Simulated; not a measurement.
# NiPtF6, BLYP +U: a self-consistent calculation at fixed positions

Program: an electronic-structure code (development build), plane waves with its own PAW datasets. The cell is a crystal's, with a point defect. It was generated, and needn't be a real material.

## Input

Lengths are in Å, energies in eV and positions fractional. Keys for the starting density, mixing and convergence are left out.

```yaml
crystal:
  lattice:
    - [4.842706, -0.15744, 0.104734]
    - [-2.5577, 4.313935, -0.173236]
    - [-2.369928, 1.361365, 4.215147]
  atoms:
    - { symbol: Ni, position: [0.479486, 0.484617, 0.509317] }
    - { symbol: Pt, position: [0.215935, 0.083132, 0.821846] }
    - { symbol: F, position: [0.882279, 0.368596, 0.794426] }
    - { symbol: F, position: [0.629174, 0.770178, 0.764979] }
    - { symbol: F, position: [0.793358, 0.885665, 0.267623] }
    - { symbol: F, position: [0.113233, 0.639784, 0.242404] }
    - { symbol: F, position: [0.367243, 0.215423, 0.27739] }
    - { symbol: F, position: [0.029691, 0.031766, 0.016179] }
kpoints:
  mp_grid: { grid: [5, 5, 4], shift: [0.5, 0.0, 0.5] }
magnetization:
  spin_polarized: false
scf:
  occupations: { method: fermi_dirac, width: 0.065 }
  lower_state_search: "off"
hamiltonian:
  pseudopotentials: { kind: paw }
  xc: blyp
  hubbard: { projectors: atomic, sites: [{ species: Ni, l: d, u_eff: 4.2 }] }
basis:
  ecutwfc: 420
```

## Result

- Free energy: -23239.6359 eV per cell, -2904.9545 eV per atom (its zero depends on the PAW datasets)
- Energy extrapolated to zero smearing: -23239.6017 eV per cell
- Valence electrons: 78
- k-points at the start of the run: 50
- Spin: not polarised

Electrons near each atom are the smooth valence density's integral over a sphere (radii in Å: Ni 1.38, Pt 1.40, F 0.96). The spheres may overlap, only waves up to 11 Å⁻¹ are summed, and the values aren't ionic charges.

| Atom | Electrons |
|---|---|
| Ni 1 | 18.36 |
| Pt 2 | 18.60 |
| F 3 | 6.62 |
| F 4 | 6.64 |
| F 5 | 6.64 |
| F 6 | 6.64 |
| F 7 | 6.70 |
| F 8 | 7.43 |

Eigenvalues of the Hubbard occupation matrices (for one spin):

- Ni 1 3d: 0.61 0.75 0.97 0.99 1.00

Long-wave Fourier components of the smooth valence density, as its integral over the cell times exp(-iG·r), in electrons:

| h k l | d, Å | Re | Im |
|---|---|---|---|
| 0 0 1 | 4.300 | -2.58 | 6.16 |
| 0 1 0 | 4.082 | 0.78 | -4.89 |
| 1 -1 -1 | 4.011 | -8.97 | -7.37 |
| 1 0 0 | 3.903 | -3.79 | -9.63 |
| 1 -1 0 | 3.699 | 29.0 | -6.07 |
| 0 1 1 | 3.445 | 28.5 | 0.75 |
| 1 0 -1 | 3.439 | 21.8 | -1.73 |
| 0 1 -1 | 2.636 | 13.9 | -3.43 |
| 1 0 1 | 2.541 | 18.1 | -3.02 |
| 1 -1 -2 | 2.505 | 7.09 | -0.21 |
| 1 -2 -1 | 2.502 | 6.49 | -4.24 |
| 2 -1 -1 | 2.416 | -3.59 | 0.70 |
| 1 1 0 | 2.369 | 3.41 | -3.10 |
| 1 -1 1 | 2.281 | -7.48 | -0.33 |

This state isn't known to be the ground state.
